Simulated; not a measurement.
# Sn2H8, PBE: a self-consistent calculation at fixed positions

Program: an electronic-structure code (development build), plane waves with its own PAW datasets. The cell matches entry 2104156 of the Crystallography Open Database, at 1.015 times its volume per atom.

## Input

Lengths are in Å, energies in eV and positions fractional. Keys for the starting density, mixing and convergence are left out.

```yaml
crystal:
  lattice:
    - [0.0, 4.570365, 0.0]
    - [4.459529, -2.285183, 0.0]
    - [-0.153962, 2.285183, -7.676144]
  atoms:
    - { symbol: Sn, position: [0.9258, 0.75, 0.75] }
    - { symbol: Sn, position: [0.0742, 0.25, 0.25] }
    - { symbol: H, position: [0.9698, 0.4509, 0.8035] }
    - { symbol: H, position: [0.3224, 0.0491, 0.6965] }
    - { symbol: H, position: [0.0302, 0.5491, 0.1965] }
    - { symbol: H, position: [0.6776, 0.9509, 0.3035] }
    - { symbol: H, position: [0.7493, 0.6467, 0.5765] }
    - { symbol: H, position: [0.6791, 0.8533, 0.9235] }
    - { symbol: H, position: [0.2507, 0.3533, 0.4235] }
    - { symbol: H, position: [0.3209, 0.1467, 0.0765] }
kpoints:
  mp_grid: { grid: [5, 4, 3], shift: [0.5, 0.5, 0.5] }
magnetization:
  spin_polarized: false
scf:
  occupations: { method: fermi_dirac }
  lower_state_search: "off"
hamiltonian:
  pseudopotentials: { kind: paw }
  xc: pbe
basis:
  ecutwfc: 420
```

## Result

- Free energy: -12172.7339 eV per cell, -1217.2734 eV per atom (its zero depends on the PAW datasets)
- Energy extrapolated to zero smearing: -12172.7339 eV per cell
- Valence electrons: 36
- k-points at the start of the run: 30
- Spin: not polarised

Electrons near each atom are the smooth valence density's integral over a sphere (radii in Å: Sn 1.40, H 0.66). The spheres may overlap, only waves up to 11 Å⁻¹ are summed, and the values aren't ionic charges.

| Atom | Electrons |
|---|---|
| Sn 1 | 12.59 |
| Sn 2 | 12.59 |
| H 3 | 0.65 |
| H 4 | 0.65 |
| H 5 | 0.65 |
| H 6 | 0.65 |
| H 7 | 0.66 |
| H 8 | 0.66 |
| H 9 | 0.66 |
| H 10 | 0.66 |

Long-wave Fourier components of the smooth valence density, as its integral over the cell times exp(-iG·r), in electrons:

| h k l | d, Å | Re | Im |
|---|---|---|---|
| 1 -1 1 | 3.941 | 17.8 | 0.00 |
| 1 0 0 | 3.941 | 17.8 | 0.00 |
| 1 0 1 | 3.923 | -9.04 | 0.00 |
| 1 -1 0 | 3.923 | 9.04 | 0.00 |
| 0 1 -1 | 3.889 | 20.6 | 0.00 |
| 0 0 2 | 3.838 | -20.2 | 0.00 |
| 0 1 1 | 3.822 | -19.0 | 0.00 |
| 1 -1 2 | 3.198 | -8.14 | 0.00 |
| 1 0 -1 | 3.198 | 8.14 | 0.00 |
| 1 0 2 | 3.170 | -17.1 | 0.00 |
| 1 -1 -1 | 3.170 | -17.1 | 0.00 |
| 1 1 0 | 2.466 | -10.2 | 0.00 |
| 1 -2 1 | 2.466 | 10.2 | 0.00 |
| 1 -1 3 | 2.461 | -12.1 | 0.00 |

This state isn't known to be the ground state.
